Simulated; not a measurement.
# Pt6B2Pr2, r2SCAN: a self-consistent calculation at fixed positions

Program: an electronic-structure code (development build), plane waves with its own PAW datasets. The cell is strained, with displaced atoms. It was generated, and needn't be a real material.

## Input

Lengths are in Å, energies in eV and positions fractional. Keys for the starting density, mixing and convergence are left out.

```yaml
crystal:
  lattice:
    - [3.96529, 0.000103, -5.022634]
    - [0.002449, 3.970671, 0.001851]
    - [3.967102, 0.004794, 5.024064]
  atoms:
    - { symbol: Pt, position: [0.253489, 0.52045, 0.725478] }
    - { symbol: Pt, position: [0.730788, 0.504372, 0.23361] }
    - { symbol: Pt, position: [0.987106, 0.018874, 0.467284] }
    - { symbol: Pt, position: [0.449569, 0.045414, 0.98266] }
    - { symbol: B, position: [0.442087, 0.494822, 0.081947] }
    - { symbol: B, position: [0.951455, 0.48582, 0.590235] }
    - { symbol: Pr, position: [0.986415, 0.955706, 0.981577] }
    - { symbol: Pr, position: [0.50775, 0.016525, 0.524561] }
    - { symbol: Pt, position: [0.192294, 0.492732, 0.322171] }
    - { symbol: Pt, position: [0.690711, 0.515968, 0.797031] }
kpoints:
  mp_grid: { grid: [3, 5, 3], shift: [0.0, 0.0, 0.0] }
magnetization:
  spin_polarized: false
scf:
  occupations: { method: fermi_dirac, width: 0.0333 }
  lower_state_search: standard
hamiltonian:
  pseudopotentials: { kind: paw }
  xc: r2scan
basis:
  ecutwfc: 500
```

## Result

- Free energy: -89434.9170 eV per cell, -8943.4917 eV per atom (its zero depends on the PAW datasets)
- Energy extrapolated to zero smearing: -89434.8731 eV per cell
- Valence electrons: 140
- k-points at the start of the run: 23
- Spin: not polarised

Electrons near each atom are the smooth valence density's integral over a sphere (radii in Å: Pt 1.40, B 1.15, Pr 1.40). The spheres may overlap, only waves up to 11 Å⁻¹ are summed, and the values aren't ionic charges.

| Atom | Electrons |
|---|---|
| Pt 1 | 17.52 |
| Pt 2 | 17.36 |
| Pt 3 | 17.34 |
| Pt 4 | 17.41 |
| B 5 | 3.56 |
| B 6 | 3.26 |
| Pr 7 | 10.53 |
| Pr 8 | 10.59 |
| Pt 9 | 17.31 |
| Pt 10 | 17.36 |

Long-wave Fourier components of the smooth valence density, as its integral over the cell times exp(-iG·r), in electrons:

| h k l | d, Å | Re | Im |
|---|---|---|---|
| 0 0 1 | 6.227 | -2.79 | 2.18 |
| 1 0 0 | 6.225 | -1.66 | -2.59 |
| 1 0 -1 | 5.023 | -21.2 | 18.4 |
| 0 1 0 | 3.971 | -15.8 | -1.44 |
| 1 0 1 | 3.966 | -13.9 | -3.60 |
| 0 1 1 | 3.350 | -0.91 | 0.95 |
| 1 1 0 | 3.348 | 1.00 | 1.84 |
| 1 -1 0 | 3.347 | 3.94 | -5.07 |
| 0 1 -1 | 3.346 | 4.71 | 0.89 |
| 1 -1 -1 | 3.116 | -1.76 | -19.4 |
| 1 1 -1 | 3.114 | -3.94 | -10.6 |
| 0 0 2 | 3.113 | -4.26 | 13.2 |
| 2 0 0 | 3.112 | -5.06 | -6.62 |
| 1 0 -2 | 3.086 | 0.64 | -10.7 |

This state isn't known to be the ground state.
